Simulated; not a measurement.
# La2Si4C4, r2SCAN: a self-consistent calculation at fixed positions

Program: an electronic-structure code (development build), plane waves with its own PAW datasets. The cell is a slab in vacuum. It was generated, and needn't be a real material.

## Input

Lengths are in Å, energies in eV and positions fractional. Keys for the starting density, mixing and convergence are left out.

```yaml
crystal:
  lattice:
    - [4.290352, 0.0, 0.0]
    - [-0.107538, 5.936169, 0.0]
    - [0.0, 0.0, 22.05685636]
  atoms:
    - { symbol: La, position: [0.036277, 0.027659, 0.57142333] }
    - { symbol: La, position: [0.014487, 0.526453, 0.4347126] }
    - { symbol: Si, position: [0.538408, 0.387825, 0.53609857] }
    - { symbol: Si, position: [0.483148, 0.147669, 0.40396508] }
    - { symbol: Si, position: [0.540873, 0.660704, 0.61006097] }
    - { symbol: Si, position: [0.516113, 0.870432, 0.47146696] }
    - { symbol: C, position: [0.514613, 0.176164, 0.47831401] }
    - { symbol: C, position: [0.559386, 0.377222, 0.6146323] }
    - { symbol: C, position: [0.489883, 0.828471, 0.3853677] }
    - { symbol: C, position: [0.541222, 0.674748, 0.53096292] }
kpoints:
  mp_grid: { grid: [4, 3, 1], shift: [0.5, 0.0, 0.0] }
magnetization:
  spin_polarized: false
scf:
  occupations: { method: fermi_dirac, width: 0.0428 }
  lower_state_search: "off"
hamiltonian:
  pseudopotentials: { kind: paw }
  xc: r2scan
efield:
  axis: 3
  dipole_correction: true
basis:
  ecutwfc: 500
```

## Result

- Free energy: -16084.9774 eV per cell, -1608.4977 eV per atom (its zero depends on the PAW datasets)
- Energy extrapolated to zero smearing: -16084.9623 eV per cell
- Valence electrons: 54
- k-points at the start of the run: 6
- Spin: not polarised

Electrons near each atom are the smooth valence density's integral over a sphere (radii in Å: La 1.40, Si 1.40, C 1.06). The spheres may overlap, only waves up to 11 Å⁻¹ are summed, and the values aren't ionic charges.

| Atom | Electrons |
|---|---|
| La 1 | 8.12 |
| La 2 | 8.15 |
| Si 3 | 5.11 |
| Si 4 | 4.28 |
| Si 5 | 4.45 |
| Si 6 | 4.72 |
| C 7 | 4.33 |
| C 8 | 4.00 |
| C 9 | 3.61 |
| C 10 | 4.37 |

Long-wave Fourier components of the smooth valence density, as its integral over the cell times exp(-iG·r), in electrons:

| h k l | d, Å | Re | Im |
|---|---|---|---|
| 0 0 1 | 22.057 | -47.1 | 1.06 |
| 0 0 2 | 11.028 | 29.8 | -1.42 |
| 0 0 3 | 7.352 | -10.1 | 0.93 |
| 0 1 0 | 5.936 | -0.98 | 0.94 |
| 0 1 1 | 5.732 | 2.71 | -0.33 |
| 0 1 -1 | 5.732 | -1.12 | -0.95 |
| 0 0 4 | 5.514 | -4.44 | 0.00 |
| 0 1 2 | 5.227 | -3.11 | -1.60 |
| 0 1 -2 | 5.227 | 2.41 | 1.49 |
| 0 1 3 | 4.619 | 1.98 | 4.37 |
| 0 1 -3 | 4.619 | -2.11 | -3.04 |
| 0 0 5 | 4.411 | 10.4 | -0.77 |
| 1 0 0 | 4.290 | -8.61 | 1.15 |
| 1 0 1 | 4.211 | 5.75 | -1.07 |

This state isn't known to be the ground state.
